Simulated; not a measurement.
# Pd3LuB, r2SCAN0: a self-consistent calculation at fixed positions

Program: an electronic-structure code (development build), plane waves with its own PAW datasets. The cell matches entry 1511229 of the Crystallography Open Database, at 1.035 times its volume per atom.

## Input

Lengths are in Å, energies in eV and positions fractional. Keys for the starting density, mixing and convergence are left out.

```yaml
crystal:
  lattice:
    - [4.13762454, 0.0, 0.0]
    - [0.0, 4.13762454, 0.0]
    - [0.0, 0.0, 4.13762454]
  atoms:
    - { symbol: Pd, position: [0.0, 0.5, 0.5], spin: 1.0 }
    - { symbol: Pd, position: [0.5, 0.0, 0.5], spin: 1.0 }
    - { symbol: Pd, position: [0.5, 0.5, 0.0], spin: 1.0 }
    - { symbol: Lu, position: [0.0, 0.0, 0.0] }
    - { symbol: B, position: [0.5, 0.5, 0.5] }
kpoints:
  mp_grid: { grid: [4, 4, 4], shift: [0, 0, 0] }
magnetization:
  spin_polarized: true
scf:
  occupations: { method: fermi_dirac, width: 0.0164 }
hamiltonian:
  pseudopotentials: { kind: paw }
  xc: r2scan0
basis:
  ecutwfc: 500
```

## Result

- Free energy: -35852.6076 eV per cell, -7170.5215 eV per atom (its zero depends on the PAW datasets)
- Energy extrapolated to zero smearing: -35852.6076 eV per cell
- Valence electrons: 82
- k-points at the start of the run: 10
- Spin: collinear
- Total spin moment of the cell: about 0.7 μB

Electrons near each atom are the smooth valence density's integral over a sphere (radii in Å: Pd 1.40, Lu 1.40, B 1.15). The spheres may overlap, only waves up to 11 Å⁻¹ are summed, and the values aren't ionic charges. The spin moments are the program's own, from other spheres that don't overlap.

| Atom | Electrons | Spin moment, μB |
|---|---|---|
| Pd 1 | 17.76 | 0.11 |
| Pd 2 | 17.76 | 0.10 |
| Pd 3 | 17.76 | 0.11 |
| Lu 4 | 22.82 | 0.02 |
| B 5 | 3.40 | 0.11 |

Long-wave Fourier components of the smooth valence density, as its integral over the cell times exp(-iG·r), in electrons:

| h k l | d, Å | Re | Im |
|---|---|---|---|
| 0 0 1 | 4.138 | 3.81 | 0.00 |
| 0 1 0 | 4.138 | 3.80 | 0.00 |
| 1 0 0 | 4.138 | 3.81 | 0.00 |
| 0 1 1 | 2.926 | 6.66 | 0.00 |
| 0 1 -1 | 2.926 | 6.66 | 0.00 |
| 1 0 1 | 2.926 | 6.67 | 0.00 |
| 1 0 -1 | 2.926 | 6.67 | 0.00 |
| 1 1 0 | 2.926 | 6.66 | 0.00 |
| 1 -1 0 | 2.926 | 6.66 | 0.00 |
| 1 1 1 | 2.389 | 41.9 | 0.00 |
| 1 1 -1 | 2.389 | 41.9 | 0.00 |
| 1 -1 1 | 2.389 | 41.9 | 0.00 |
| 1 -1 -1 | 2.389 | 41.9 | 0.00 |
| 0 0 2 | 2.069 | 36.8 | 0.00 |

This state isn't known to be the ground state.
